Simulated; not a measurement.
# As4Zn2Gd2, PBE +U: a self-consistent calculation at fixed positions

Program: an electronic-structure code (development build), plane waves with its own PAW datasets. The cell is a known structure type with other elements put in, then strained and with its atoms displaced. It was generated, and needn't be a real material.

## Input

Lengths are in Å, energies in eV and positions fractional. Keys for the starting density, mixing and convergence are left out.

```yaml
crystal:
  lattice:
    - [3.919288, -0.03362, -0.044801]
    - [-0.03362, 3.93527, 0.066005]
    - [-0.113677, 0.167481, 9.770219]
  atoms:
    - { symbol: As, position: [0.252271, 0.24951, 0.65457], spin: 0.0 }
    - { symbol: As, position: [0.753244, 0.750986, 0.346752], spin: 0.0 }
    - { symbol: Zn, position: [0.746869, 0.259129, 0.499887], spin: 0.0 }
    - { symbol: Zn, position: [0.254705, 0.753699, 0.496628], spin: 0.0 }
    - { symbol: Gd, position: [0.246923, 0.248234, 0.240238], spin: 7.0 }
    - { symbol: Gd, position: [0.746035, 0.744998, 0.758526], spin: 7.0 }
    - { symbol: As, position: [0.752949, 0.246191, 0.999153], spin: 0.0 }
    - { symbol: As, position: [0.247603, 0.756784, 0.004471], spin: 0.0 }
kpoints:
  mp_grid: { grid: [5, 5, 2], shift: [0.5, 0.0, 0.5] }
magnetization:
  spin_polarized: true
scf:
  occupations: { method: gaussian, width: 0.0679 }
hamiltonian:
  pseudopotentials: { kind: paw }
  xc: pbe
  hubbard:
    projectors: all-electron-ortho-atomic
    sites: [{ species: Gd, l: f, u_eff: 2.54 }]
basis:
  ecutwfc: 420
```

## Result

- Free energy: -44731.5677 eV per cell, -5591.4460 eV per atom (its zero depends on the PAW datasets)
- Energy extrapolated to zero smearing: -44731.5630 eV per cell
- Valence electrons: 120
- k-points at the start of the run: 25
- Spin: collinear
- Total spin moment of the cell: about 14.3 μB

Electrons near each atom are the smooth valence density's integral over a sphere (radii in Å: As 1.40, Zn 1.40, Gd 1.40). The spheres may overlap, only waves up to 11 Å⁻¹ are summed, and the values aren't ionic charges. The spin moments are the program's own, from other spheres that don't overlap.

| Atom | Electrons | Spin moment, μB |
|---|---|---|
| As 1 | 14.39 | 0.00 |
| As 2 | 14.41 | 0.00 |
| Zn 3 | 11.65 | 0.00 |
| Zn 4 | 11.64 | 0.00 |
| Gd 5 | 15.80 | 7.02 |
| Gd 6 | 15.78 | 7.02 |
| As 7 | 14.03 | -0.05 |
| As 8 | 14.03 | -0.05 |

Long-wave Fourier components of the smooth valence density, as its integral over the cell times exp(-iG·r), in electrons:

| h k l | d, Å | Re | Im |
|---|---|---|---|
| 0 0 1 | 9.764 | -8.60 | -0.51 |
| 0 0 2 | 4.882 | 8.70 | -0.27 |
| 0 1 0 | 3.933 | 0.31 | -0.01 |
| 1 0 0 | 3.918 | -0.09 | -0.01 |
| 0 1 1 | 3.692 | -4.01 | -0.76 |
| 1 0 -1 | 3.665 | 6.89 | 0.69 |
| 1 0 1 | 3.608 | -5.17 | -1.03 |
| 0 1 -1 | 3.607 | 5.81 | 0.37 |
| 0 0 3 | 3.255 | 20.2 | -1.60 |
| 0 1 2 | 3.114 | -20.9 | 0.10 |
| 1 0 -2 | 3.090 | 22.0 | -0.10 |
| 1 0 2 | 3.022 | -21.7 | 0.43 |
| 0 1 -2 | 3.014 | 21.5 | 0.16 |
| 1 -1 0 | 2.799 | 3.36 | -1.01 |

This state isn't known to be the ground state.
